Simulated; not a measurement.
# MnO2H2, a composed functional: a self-consistent calculation at fixed positions

Program: an electronic-structure code (development build), plane waves with its own PAW datasets. The cell is strained, with displaced atoms. It was generated, and needn't be a real material.

## Input

Lengths are in Å, energies in eV and positions fractional. Keys for the starting density, mixing and convergence are left out.

```yaml
crystal:
  lattice:
    - [1.5992, 2.903474, 0.019815]
    - [-1.649933, 2.932765, 0.059658]
    - [-0.054923, 0.063249, 4.665189]
  atoms:
    - { symbol: Mn, position: [0.970651, 0.018913, 0.017903] }
    - { symbol: O, position: [0.348414, 0.306757, 0.251663] }
    - { symbol: O, position: [0.639556, 0.660479, 0.789261] }
    - { symbol: H, position: [0.34016, 0.330907, 0.443845] }
    - { symbol: H, position: [0.663018, 0.681527, 0.548672] }
kpoints:
  mp_grid: { grid: [6, 6, 4], shift: [0.5, 0.0, 0.0] }
magnetization:
  spin_polarized: false
scf:
  occupations: { method: cold, width: 0.1364 }
  lower_state_search: "off"
hamiltonian:
  pseudopotentials: { kind: paw }
  xc: { exchange: r2scan, correlation: pbesol }
basis:
  ecutwfc: 500
```

## Result

- Free energy: -5077.9246 eV per cell, -1015.5849 eV per atom (its zero depends on the PAW datasets)
- Energy extrapolated to zero smearing: -5077.9259 eV per cell
- Valence electrons: 29
- k-points at the start of the run: 72
- Spin: not polarised

Electrons near each atom are the smooth valence density's integral over a sphere (radii in Å: Mn 1.40, O 0.95, H 0.66). The spheres may overlap, only waves up to 11 Å⁻¹ are summed, and the values aren't ionic charges.

| Atom | Electrons |
|---|---|
| Mn 1 | 14.22 |
| O 2 | 5.93 |
| O 3 | 5.73 |
| H 4 | 1.25 |
| H 5 | 0.73 |

Long-wave Fourier components of the smooth valence density, as its integral over the cell times exp(-iG·r), in electrons:

| h k l | d, Å | Re | Im |
|---|---|---|---|
| 0 0 1 | 4.663 | 12.4 | -1.61 |
| 1 1 0 | 2.917 | 5.85 | 0.19 |
| 0 1 0 | 2.859 | 5.75 | -1.63 |
| 1 0 0 | 2.817 | 4.08 | 1.60 |
| 1 1 1 | 2.503 | 16.4 | -0.35 |
| 0 1 1 | 2.475 | 1.66 | -1.88 |
| 1 1 -1 | 2.444 | 2.11 | -0.35 |
| 1 0 -1 | 2.420 | 14.6 | 3.50 |
| 1 0 1 | 2.403 | 2.63 | 1.29 |
| 0 1 -1 | 2.401 | 15.6 | 1.35 |
| 0 0 2 | 2.331 | 2.06 | -0.07 |
| 1 1 2 | 1.845 | 9.57 | -1.53 |
| 0 1 2 | 1.838 | 7.86 | -2.50 |
| 1 0 -2 | 1.803 | 9.46 | 3.91 |

This state isn't known to be the ground state.
